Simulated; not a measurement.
# Zn2P2O8Li2, PBEsol: a self-consistent calculation at fixed positions

Program: an electronic-structure code (development build), plane waves with its own PAW datasets. The cell is a known structure type with other elements put in, at an estimated volume. It was generated, and needn't be a real material.

## Input

Lengths are in Å, energies in eV and positions fractional. Keys for the starting density, mixing and convergence are left out.

```yaml
crystal:
  lattice:
    - [4.378023, 0.0, 0.0]
    - [0.0, 4.378023, 0.0]
    - [0.0, 0.0, 7.671688]
  atoms:
    - { symbol: Zn, position: [0.5, 0.0, 0.16122] }
    - { symbol: Zn, position: [0.0, 0.5, 0.83878] }
    - { symbol: P, position: [0.0, 0.5, 0.2596] }
    - { symbol: P, position: [0.5, 0.0, 0.7404] }
    - { symbol: O, position: [0.1845, 0.3155, 0.1388] }
    - { symbol: O, position: [0.3155, 0.8155, 0.8612] }
    - { symbol: O, position: [0.8155, 0.6845, 0.1388] }
    - { symbol: O, position: [0.6845, 0.1845, 0.8612] }
    - { symbol: O, position: [0.196, 0.696, 0.3699] }
    - { symbol: O, position: [0.696, 0.804, 0.6301] }
    - { symbol: O, position: [0.804, 0.304, 0.3699] }
    - { symbol: O, position: [0.304, 0.196, 0.6301] }
    - { symbol: Li, position: [0.5, 0.5, 0.5] }
    - { symbol: Li, position: [0.0, 0.0, 0.5] }
kpoints:
  mp_grid: { grid: [4, 4, 3], shift: [0.0, 0.0, 0.5] }
magnetization:
  spin_polarized: false
scf:
  occupations: { method: gaussian, width: 0.1317 }
  lower_state_search: "off"
hamiltonian:
  pseudopotentials: { kind: paw }
  xc: pbesol
basis:
  ecutwfc: 420
```

## Result

- Free energy: -12942.0444 eV per cell, -924.4317 eV per atom (its zero depends on the PAW datasets)
- Energy extrapolated to zero smearing: -12942.0444 eV per cell
- Valence electrons: 88
- k-points at the start of the run: 12
- Spin: not polarised

Electrons near each atom are the smooth valence density's integral over a sphere (radii in Å: Zn 1.40, P 1.39, O 0.95, Li 1.40). The spheres may overlap, only waves up to 11 Å⁻¹ are summed, and the values aren't ionic charges.

| Atom | Electrons |
|---|---|
| Zn 1 | 11.17 |
| Zn 2 | 11.17 |
| P 3 | 11.29 |
| P 4 | 11.29 |
| O 5 | 5.97 |
| O 6 | 5.97 |
| O 7 | 5.97 |
| O 8 | 5.97 |
| O 9 | 5.98 |
| O 10 | 5.98 |
| O 11 | 5.98 |
| O 12 | 5.98 |
| Li 13 | 4.31 |
| Li 14 | 4.31 |

Long-wave Fourier components of the smooth valence density, as its integral over the cell times exp(-iG·r), in electrons:

| h k l | d, Å | Re | Im |
|---|---|---|---|
| 0 0 1 | 7.672 | 4.94 | 0.00 |
| 0 0 2 | 3.836 | -13.4 | 0.00 |
| 0 1 1 | 3.802 | 0.00 | 0.12 |
| 0 1 -1 | 3.802 | 0.00 | -0.12 |
| 1 0 1 | 3.802 | 0.00 | -0.12 |
| 1 0 -1 | 3.802 | 0.00 | 0.12 |
| 1 1 0 | 3.096 | -21.2 | 0.00 |
| 1 -1 0 | 3.096 | -21.2 | 0.00 |
| 0 1 2 | 2.885 | 0.00 | -14.0 |
| 0 1 -2 | 2.885 | 0.00 | 14.0 |
| 1 0 2 | 2.885 | 0.00 | 14.0 |
| 1 0 -2 | 2.885 | 0.00 | -14.0 |
| 1 1 1 | 2.871 | -12.6 | -0.17 |
| 1 1 -1 | 2.871 | -12.6 | 0.17 |

This state isn't known to be the ground state.
